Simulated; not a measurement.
# HgNSb3, PBE: a self-consistent calculation at fixed positions

Program: an electronic-structure code (development build), plane waves with its own PAW datasets. The cell is a known structure type with other elements put in, at an estimated volume. It was generated, and needn't be a real material.

## Input

Lengths are in Å, energies in eV and positions fractional. Keys for the starting density, mixing and convergence are left out.

```yaml
crystal:
  lattice:
    - [5.019306, 0.0, 0.0]
    - [0.0, 5.019306, 0.0]
    - [0.0, 0.0, 5.019306]
  atoms:
    - { symbol: Hg, position: [0.5, 0.5, 0.5] }
    - { symbol: "N", position: [0.0, 0.0, 0.0] }
    - { symbol: Sb, position: [0.0, 0.5, 0.5] }
    - { symbol: Sb, position: [0.5, 0.0, 0.5] }
    - { symbol: Sb, position: [0.5, 0.5, 0.0] }
kpoints:
  mp_grid: { grid: [4, 4, 4], shift: [0.0, 0.0, 0.0] }
magnetization:
  spin_polarized: false
scf:
  occupations: { method: fermi_dirac }
  lower_state_search: "off"
hamiltonian:
  pseudopotentials: { kind: paw }
  xc: pbe
basis:
  ecutwfc: 420
```

## Result

- Free energy: -33638.7331 eV per cell, -6727.7466 eV per atom (its zero depends on the PAW datasets)
- Energy extrapolated to zero smearing: -33638.6483 eV per cell
- Valence electrons: 70
- k-points at the start of the run: 10
- Spin: not polarised

Electrons near each atom are the smooth valence density's integral over a sphere (radii in Å: Hg 1.40, N 1.02, Sb 1.40). The spheres may overlap, only waves up to 11 Å⁻¹ are summed, and the values aren't ionic charges.

| Atom | Electrons |
|---|---|
| Hg 1 | 19.43 |
| N 2 | 4.13 |
| Sb 3 | 13.14 |
| Sb 4 | 13.14 |
| Sb 5 | 13.14 |

Long-wave Fourier components of the smooth valence density, as its integral over the cell times exp(-iG·r), in electrons:

| h k l | d, Å | Re | Im |
|---|---|---|---|
| 0 0 1 | 5.019 | -24.1 | 0.00 |
| 0 1 0 | 5.019 | -24.1 | 0.00 |
| 1 0 0 | 5.019 | -24.1 | 0.00 |
| 0 1 1 | 3.549 | 7.82 | 0.00 |
| 0 1 -1 | 3.549 | 7.82 | 0.00 |
| 1 0 1 | 3.549 | 7.82 | 0.00 |
| 1 0 -1 | 3.549 | 7.82 | 0.00 |
| 1 1 0 | 3.549 | 7.82 | 0.00 |
| 1 -1 0 | 3.549 | 7.82 | 0.00 |
| 1 1 1 | 2.898 | 16.7 | 0.00 |
| 1 1 -1 | 2.898 | 16.7 | 0.00 |
| 1 -1 1 | 2.898 | 16.7 | 0.00 |
| 1 -1 -1 | 2.898 | 16.7 | 0.00 |
| 0 0 2 | 2.510 | 35.7 | 0.00 |

This state isn't known to be the ground state.
